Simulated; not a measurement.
# B2Cd2P4, HSE06: a self-consistent calculation at fixed positions

Program: an electronic-structure code (development build), plane waves with its own PAW datasets. The cell is a known structure type with other elements put in, then strained and with its atoms displaced. It was generated, and needn't be a real material.

## Input

Lengths are in Å, energies in eV and positions fractional. Keys for the starting density, mixing and convergence are left out.

```yaml
crystal:
  lattice:
    - [0.122875, 5.476482, -0.077927]
    - [5.324045, 0.122875, -0.085341]
    - [2.803514, 2.872777, -5.047679]
  atoms:
    - { symbol: B, position: [0.526244, 0.526291, 0.004627] }
    - { symbol: B, position: [0.252008, 0.780629, 0.495059] }
    - { symbol: Cd, position: [0.989591, 0.011225, 0.984463] }
    - { symbol: Cd, position: [0.775921, 0.30634, 0.460138] }
    - { symbol: P, position: [0.391923, 0.409163, 0.738835] }
    - { symbol: P, position: [0.550557, 0.092831, 0.290868] }
    - { symbol: P, position: [0.896042, 0.882533, 0.706373] }
    - { symbol: P, position: [0.160298, 0.642667, 0.265569] }
kpoints:
  mp_grid: { grid: [2, 2, 2], shift: [0, 0, 0] }
magnetization:
  spin_polarized: false
scf:
  occupations: { method: fermi_dirac }
hamiltonian:
  pseudopotentials: { kind: paw }
  xc: hse06
basis:
  ecutwfc: 420
```

## Result

The hybrid ran on the mesh above. Its free energy and density were then corrected to a 4×4×4 mesh, by adding the change that a PBE run showed between the two meshes.

- Free energy: -19849.1236 eV per cell, -2481.1405 eV per atom (its zero depends on the PAW datasets)
- Valence electrons: 66
- k-points at the start of the run: 8
- Spin: not polarised

Electrons near each atom are the smooth valence density's integral over a sphere (radii in Å: B 1.15, Cd 1.40, P 1.39). The spheres may overlap, only waves up to 11 Å⁻¹ are summed, and the values aren't ionic charges.

| Atom | Electrons |
|---|---|
| B 1 | 2.39 |
| B 2 | 2.93 |
| Cd 3 | 19.04 |
| Cd 4 | 19.27 |
| P 5 | 4.55 |
| P 6 | 4.75 |
| P 7 | 4.74 |
| P 8 | 4.67 |

Long-wave Fourier components of the smooth valence density, as its integral over the cell times exp(-iG·r), in electrons:

| h k l | d, Å | Re | Im |
|---|---|---|---|
| 0 0 1 | 4.963 | -1.92 | -2.65 |
| 1 0 1 | 4.848 | 14.4 | -10.6 |
| 0 1 1 | 4.750 | 15.6 | 14.0 |
| 1 0 0 | 4.736 | 16.0 | 14.0 |
| 0 1 0 | 4.628 | 9.56 | -13.1 |
| 1 1 1 | 3.902 | -0.01 | 5.60 |
| 1 -1 0 | 3.731 | 0.27 | -1.46 |
| 1 1 2 | 3.133 | 29.8 | -5.64 |
| 1 1 0 | 3.005 | 28.0 | -0.91 |
| 1 -1 -1 | 2.986 | 29.6 | -6.61 |
| 1 -1 1 | 2.978 | 27.4 | 15.9 |
| 1 0 2 | 2.867 | 8.19 | 14.7 |
| 0 1 2 | 2.849 | 14.5 | -10.3 |
| 1 0 -1 | 2.797 | 7.44 | -11.6 |

This state isn't known to be the ground state.
